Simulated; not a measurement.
# Cl8Nb2, r2SCAN: a self-consistent calculation at fixed positions

Program: an electronic-structure code (development build), plane waves with its own PAW datasets. The cell is a crystal's, with a point defect. It was generated, and needn't be a real material.

## Input

Lengths are in Å, energies in eV and positions fractional. Keys for the starting density, mixing and convergence are left out.

```yaml
crystal:
  lattice:
    - [-0.046896, 7.052703, 0.068233]
    - [3.971392, -3.509069, 4.426483]
    - [4.211878, 3.453121, -4.416569]
  atoms:
    - { symbol: Cl, position: [0.720582, 0.190961, 0.849117] }
    - { symbol: Cl, position: [0.337952, 0.780338, 0.126542] }
    - { symbol: Cl, position: [0.308576, 0.760784, 0.659666] }
    - { symbol: Cl, position: [0.229505, 0.282119, 0.298334] }
    - { symbol: Cl, position: [0.765137, 0.207904, 0.28072] }
    - { symbol: Cl, position: [0.75204, 0.738516, 0.690789] }
    - { symbol: Cl, position: [0.208751, 0.247492, 0.79704] }
    - { symbol: Nb, position: [0.82586, 0.715178, 0.166704] }
    - { symbol: Cl, position: [0.206444, 0.010016, 0.031072] }
    - { symbol: Nb, position: [0.767562, 0.953833, 0.012663] }
kpoints:
  mp_grid: { grid: [3, 3, 3], shift: [0.0, 0.0, 0.0] }
magnetization:
  spin_polarized: false
scf:
  occupations: { method: methfessel_paxton, width: 0.1464 }
  lower_state_search: "off"
hamiltonian:
  pseudopotentials: { kind: paw }
  xc: r2scan
basis:
  ecutwfc: 500
```

## Result

- Free energy: -17797.5688 eV per cell, -1779.7569 eV per atom (its zero depends on the PAW datasets)
- Energy extrapolated to zero smearing: -17797.5730 eV per cell
- Valence electrons: 82
- k-points at the start of the run: 14
- Spin: not polarised

Electrons near each atom are the smooth valence density's integral over a sphere (radii in Å: Cl 1.28, Nb 1.40). The spheres may overlap, only waves up to 11 Å⁻¹ are summed, and the values aren't ionic charges.

| Atom | Electrons |
|---|---|
| Cl 1 | 6.22 |
| Cl 2 | 6.24 |
| Cl 3 | 6.06 |
| Cl 4 | 6.11 |
| Cl 5 | 6.35 |
| Cl 6 | 6.25 |
| Cl 7 | 6.14 |
| Nb 8 | 11.12 |
| Cl 9 | 6.23 |
| Nb 10 | 11.60 |

Long-wave Fourier components of the smooth valence density, as the integral over the cell of the density times exp(-iG·r), in electrons:

| h k l | d, Å | Re | Im |
|---|---|---|---|
| 0 0 1 | 6.120 | 22.7 | -5.49 |
| 0 1 0 | 5.935 | 17.3 | 7.60 |
| 1 0 0 | 5.583 | 4.05 | 9.39 |
| 1 -1 1 | 5.477 | 0.87 | -0.20 |
| 1 -1 0 | 5.375 | 8.28 | 7.27 |
| 1 0 1 | 5.307 | 7.46 | 4.55 |
| 0 1 -1 | 4.455 | 12.7 | 3.49 |
| 0 1 1 | 4.089 | 15.1 | 4.13 |
| 2 -1 1 | 3.526 | -7.82 | -2.97 |
| 1 0 -1 | 3.491 | -0.77 | 10.9 |
| 1 -1 2 | 3.421 | -6.31 | -0.40 |
| 1 1 0 | 3.403 | -5.67 | 3.12 |
| 1 -2 1 | 3.372 | 1.19 | 6.19 |
| 1 -1 -1 | 3.346 | 6.55 | 3.37 |

This state isn't known to be the ground state.
